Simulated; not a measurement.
# BAs, r2SCAN: a self-consistent calculation at fixed positions

Program: an electronic-structure code (development build), plane waves with its own PAW datasets. The cell is a known structure type with other elements put in, at an estimated volume, with no exact symmetry. It was generated, and needn't be a real material.

## Input

Lengths are in Å, energies in eV and positions fractional. Keys for the starting density, mixing and convergence are left out.

```yaml
crystal:
  lattice:
    - [0.0553371, 2.42946295, 2.47723282]
    - [2.46903606, 0.02607318, 2.50649774]
    - [2.47586435, 2.46555516, 0.01924489]
  atoms:
    - { symbol: B, position: [0.001328, 0.978915, 0.998054] }
    - { symbol: As, position: [0.544773, 0.472495, 0.511823] }
kpoints:
  mp_grid: { grid: [6, 6, 6], shift: [0.0, 0.5, 0.0] }
magnetization:
  spin_polarized: false
scf:
  occupations: { method: fermi_dirac, width: 0.0285 }
  lower_state_search: "off"
hamiltonian:
  pseudopotentials: { kind: paw }
  xc: r2scan
basis:
  ecutwfc: 500
```

## Result

- Free energy: -5018.9872 eV per cell, -2509.4936 eV per atom (its zero depends on the PAW datasets)
- Energy extrapolated to zero smearing: -5018.9867 eV per cell
- Valence electrons: 18
- k-points at the start of the run: 108
- Spin: not polarised

Electrons near each atom are the smooth valence density's integral over a sphere (radii in Å: B 1.15, As 1.40). The spheres may overlap, only waves up to 11 Å⁻¹ are summed, and the values aren't ionic charges.

| Atom | Electrons |
|---|---|
| B 1 | 2.39 |
| As 2 | 13.95 |

Long-wave Fourier components of the smooth valence density, as its integral over the cell times exp(-iG·r), in electrons:

| h k l | d, Å | Re | Im |
|---|---|---|---|
| 1 1 1 | 2.872 | -8.37 | 1.94 |
| 0 0 1 | 2.842 | -8.45 | 0.73 |
| 0 1 0 | 2.831 | -8.34 | -1.50 |
| 1 0 0 | 2.786 | -8.01 | 2.65 |
| 1 1 0 | 2.482 | 9.48 | -0.82 |
| 0 1 1 | 2.444 | 9.34 | 0.96 |
| 1 0 1 | 2.434 | 8.81 | -2.95 |
| 1 2 1 | 1.759 | 6.37 | -0.01 |
| 1 1 2 | 1.747 | 6.10 | -1.53 |
| 0 1 -1 | 1.742 | 6.08 | 1.51 |
| 2 1 1 | 1.734 | 5.62 | -2.69 |
| 1 0 -1 | 1.724 | 6.10 | -1.25 |
| 1 -1 0 | 1.703 | 5.49 | -2.63 |
| 2 2 1 | 1.502 | -4.88 | 1.50 |

This state isn't known to be the ground state.
